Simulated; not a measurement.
# Rh3BNd, r2SCAN: a self-consistent calculation at fixed positions

Program: an electronic-structure code (development build), plane waves with its own PAW datasets. The cell is a known structure type with other elements put in, at an estimated volume. It was generated, and needn't be a real material.

## Input

Lengths are in Å, energies in eV and positions fractional. Keys for the starting density, mixing and convergence are left out.

```yaml
crystal:
  lattice:
    - [4.259055, 0.0, 0.0]
    - [0.0, 4.259055, 0.0]
    - [0.0, 0.0, 4.259055]
  atoms:
    - { symbol: Rh, position: [0.0, 0.5, 0.5] }
    - { symbol: Rh, position: [0.5, 0.0, 0.5] }
    - { symbol: Rh, position: [0.5, 0.5, 0.0] }
    - { symbol: B, position: [0.5, 0.5, 0.5] }
    - { symbol: Nd, position: [0.0, 0.0, 0.0] }
kpoints:
  mp_grid: { grid: [4, 4, 4], shift: [0.5, 0.5, 0.5] }
magnetization:
  spin_polarized: false
scf:
  occupations: { method: fermi_dirac }
  lower_state_search: standard
hamiltonian:
  pseudopotentials: { kind: paw }
  xc: r2scan
basis:
  ecutwfc: 500
```

## Result

- Free energy: -26748.6084 eV per cell, -5349.7217 eV per atom (its zero depends on the PAW datasets)
- Energy extrapolated to zero smearing: -26748.3947 eV per cell
- Valence electrons: 68
- k-points at the start of the run: 32 (the crystal's symmetry wasn't imposed)
- Spin: not polarised

Electrons near each atom are the smooth valence density's integral over a sphere (radii in Å: Rh 1.40, B 1.15, Nd 1.40). The spheres may overlap, only waves up to 11 Å⁻¹ are summed, and the values aren't ionic charges.

| Atom | Electrons |
|---|---|
| Rh 1 | 16.42 |
| Rh 2 | 16.42 |
| Rh 3 | 16.42 |
| B 4 | 3.23 |
| Nd 5 | 11.58 |

Long-wave Fourier components of the smooth valence density, as its integral over the cell times exp(-iG·r), in electrons:

| h k l | d, Å | Re | Im |
|---|---|---|---|
| 0 0 1 | 4.259 | -6.17 | 0.00 |
| 0 1 0 | 4.259 | -6.17 | 0.00 |
| 1 0 0 | 4.259 | -6.17 | 0.00 |
| 0 1 1 | 3.012 | -2.93 | 0.00 |
| 0 1 -1 | 3.012 | -2.93 | 0.00 |
| 1 0 1 | 3.012 | -2.93 | 0.00 |
| 1 0 -1 | 3.012 | -2.93 | 0.00 |
| 1 1 0 | 3.012 | -2.93 | 0.00 |
| 1 -1 0 | 3.012 | -2.93 | 0.00 |
| 1 1 1 | 2.459 | 30.3 | 0.00 |
| 1 1 -1 | 2.459 | 30.3 | 0.00 |
| 1 -1 1 | 2.459 | 30.3 | 0.00 |
| 1 -1 -1 | 2.459 | 30.3 | 0.00 |
| 0 0 2 | 2.130 | 26.1 | 0.00 |

This state isn't known to be the ground state.
